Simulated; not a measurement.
# AsCd, a composed functional: a self-consistent calculation at fixed positions

Program: an electronic-structure code (development build), plane waves with its own PAW datasets. The cell is a known structure type with other elements put in, at an estimated volume, with no exact symmetry. It was generated, and needn't be a real material.

## Input

Lengths are in Å, energies in eV and positions fractional. Keys for the starting density, mixing and convergence are left out.

```yaml
crystal:
  lattice:
    - [-0.05413388, 2.67548912, 2.87934495]
    - [2.74060174, -0.02444762, 2.84965869]
    - [2.7622634, 2.66746351, -0.04610827]
  atoms:
    - { symbol: As, position: [0.564065, 0.457476, 0.471924] }
    - { symbol: Cd, position: [0.047414, 0.976812, 0.992805] }
kpoints:
  mp_grid: { grid: [6, 6, 6], shift: [0.0, 0.5, 0.0] }
magnetization:
  spin_polarized: false
scf:
  occupations: { method: fermi_dirac, width: 0.1495 }
  lower_state_search: "off"
hamiltonian:
  pseudopotentials: { kind: paw }
  xc:
    exchange: { pbe: { weight: 1.0, kappa: 0.886, mu: 0.1243 } }
    correlation: lda
basis:
  ecutwfc: 420
```

## Result

- Free energy: -13074.8717 eV per cell, -6537.4359 eV per atom (its zero depends on the PAW datasets)
- Energy extrapolated to zero smearing: -13074.8318 eV per cell
- Valence electrons: 35
- k-points at the start of the run: 108
- Spin: not polarised

Electrons near each atom are the smooth valence density's integral over a sphere (radii in Å: As 1.40, Cd 1.40). The spheres may overlap, only waves up to 11 Å⁻¹ are summed, and the values aren't ionic charges.

| Atom | Electrons |
|---|---|
| As 1 | 14.01 |
| Cd 2 | 18.81 |

Long-wave Fourier components of the smooth valence density, as its integral over the cell times exp(-iG·r), in electrons:

| h k l | d, Å | Re | Im |
|---|---|---|---|
| 1 0 0 | 3.244 | 3.78 | 0.00 |
| 0 0 1 | 3.230 | 3.70 | -1.22 |
| 0 1 0 | 3.201 | 3.74 | -0.74 |
| 1 1 1 | 3.162 | 3.44 | -1.92 |
| 1 1 0 | 2.887 | 22.6 | -3.31 |
| 0 1 1 | 2.778 | 21.1 | 6.49 |
| 1 0 1 | 2.683 | 21.0 | -5.18 |
| 1 0 -1 | 2.029 | 14.9 | -7.12 |
| 1 2 1 | 1.975 | 15.8 | 2.49 |
| 0 1 -1 | 1.972 | 16.0 | 1.55 |
| 2 1 1 | 1.960 | 14.8 | -6.02 |
| 1 -1 0 | 1.942 | 13.5 | -8.11 |
| 1 1 2 | 1.919 | 15.4 | 0.93 |
| 1 1 -1 | 1.736 | 1.63 | 0.40 |

This state isn't known to be the ground state.
